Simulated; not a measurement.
# Zn2Tm4Se8, LDA: a self-consistent calculation at fixed positions

Program: an electronic-structure code (development build), plane waves with its own PAW datasets. The cell is a slab in vacuum. It was generated, and needn't be a real material.

## Input

Lengths are in Å, energies in eV and positions fractional. Keys for the starting density, mixing and convergence are left out.

```yaml
crystal:
  lattice:
    - [7.67217, 0.0, 0.0]
    - [3.539521, 6.693858, 0.0]
    - [0.0, 0.0, 13.711731]
  atoms:
    - { symbol: Zn, position: [0.237744, 0.216313, 0.299676] }
    - { symbol: Zn, position: [0.559609, 0.562498, 0.404802] }
    - { symbol: Tm, position: [0.722134, 0.710228, 0.140666] }
    - { symbol: Tm, position: [0.740872, 0.218635, 0.141738] }
    - { symbol: Tm, position: [0.222112, 0.711315, 0.139354] }
    - { symbol: Tm, position: [0.868002, 0.902676, 0.364361] }
    - { symbol: Se, position: [0.382131, 0.399545, 0.03002] }
    - { symbol: Se, position: [0.020423, 0.587951, 0.23368] }
    - { symbol: Se, position: [0.829793, 0.426281, 0.030741] }
    - { symbol: Se, position: [0.867864, 0.91042, 0.04091] }
    - { symbol: Se, position: [0.383851, 0.887062, 0.034113] }
    - { symbol: Se, position: [0.046849, 0.044994, 0.241544] }
    - { symbol: Se, position: [0.55364, 0.543977, 0.231705] }
    - { symbol: Se, position: [0.595133, 0.022544, 0.246463] }
kpoints:
  mp_grid: { grid: [3, 3, 1], shift: [0.0, 0.5, 0.0] }
magnetization:
  spin_polarized: false
scf:
  occupations: { method: fermi_dirac, width: 0.0134 }
  lower_state_search: "off"
hamiltonian:
  pseudopotentials: { kind: paw }
  xc: lda
basis:
  ecutwfc: 420
```

## Result

- Free energy: -100292.5692 eV per cell, -7163.7549 eV per atom (its zero depends on the PAW datasets)
- Energy extrapolated to zero smearing: -100292.5488 eV per cell
- Valence electrons: 244
- k-points at the start of the run: 5
- Spin: not polarised

Electrons near each atom are the smooth valence density's integral over a sphere (radii in Å: Zn 1.40, Tm 1.40, Se 1.40). The spheres may overlap, only waves up to 11 Å⁻¹ are summed, and the values aren't ionic charges.

| Atom | Electrons |
|---|---|
| Zn 1 | 11.02 |
| Zn 2 | 11.00 |
| Tm 3 | 21.51 |
| Tm 4 | 21.41 |
| Tm 5 | 21.31 |
| Tm 6 | 21.08 |
| Se 7 | 14.85 |
| Se 8 | 15.31 |
| Se 9 | 15.09 |
| Se 10 | 15.11 |
| Se 11 | 14.88 |
| Se 12 | 15.26 |
| Se 13 | 15.35 |
| Se 14 | 15.32 |

Long-wave Fourier components of the smooth valence density, as its integral over the cell times exp(-iG·r), in electrons:

| h k l | d, Å | Re | Im |
|---|---|---|---|
| 0 0 1 | 13.712 | 80.9 | -162 |
| 0 0 2 | 6.856 | -24.8 | -57.2 |
| 1 0 0 | 6.782 | 1.15 | 40.4 |
| 0 1 0 | 6.694 | 3.51 | 33.1 |
| 1 1 0 | 6.528 | 25.3 | 17.0 |
| 1 0 1 | 6.079 | 21.6 | 0.27 |
| 1 0 -1 | 6.079 | -33.5 | 13.7 |
| 0 1 1 | 6.015 | 12.1 | 0.30 |
| 0 1 -1 | 6.015 | -33.2 | 15.2 |
| 1 1 1 | 5.894 | 26.0 | -18.0 |
| 1 1 -1 | 5.894 | -3.98 | 11.0 |
| 1 0 2 | 4.822 | -2.64 | 5.63 |
| 1 0 -2 | 4.822 | -22.7 | -6.04 |
| 0 1 2 | 4.790 | 2.33 | 16.9 |

This state isn't known to be the ground state.
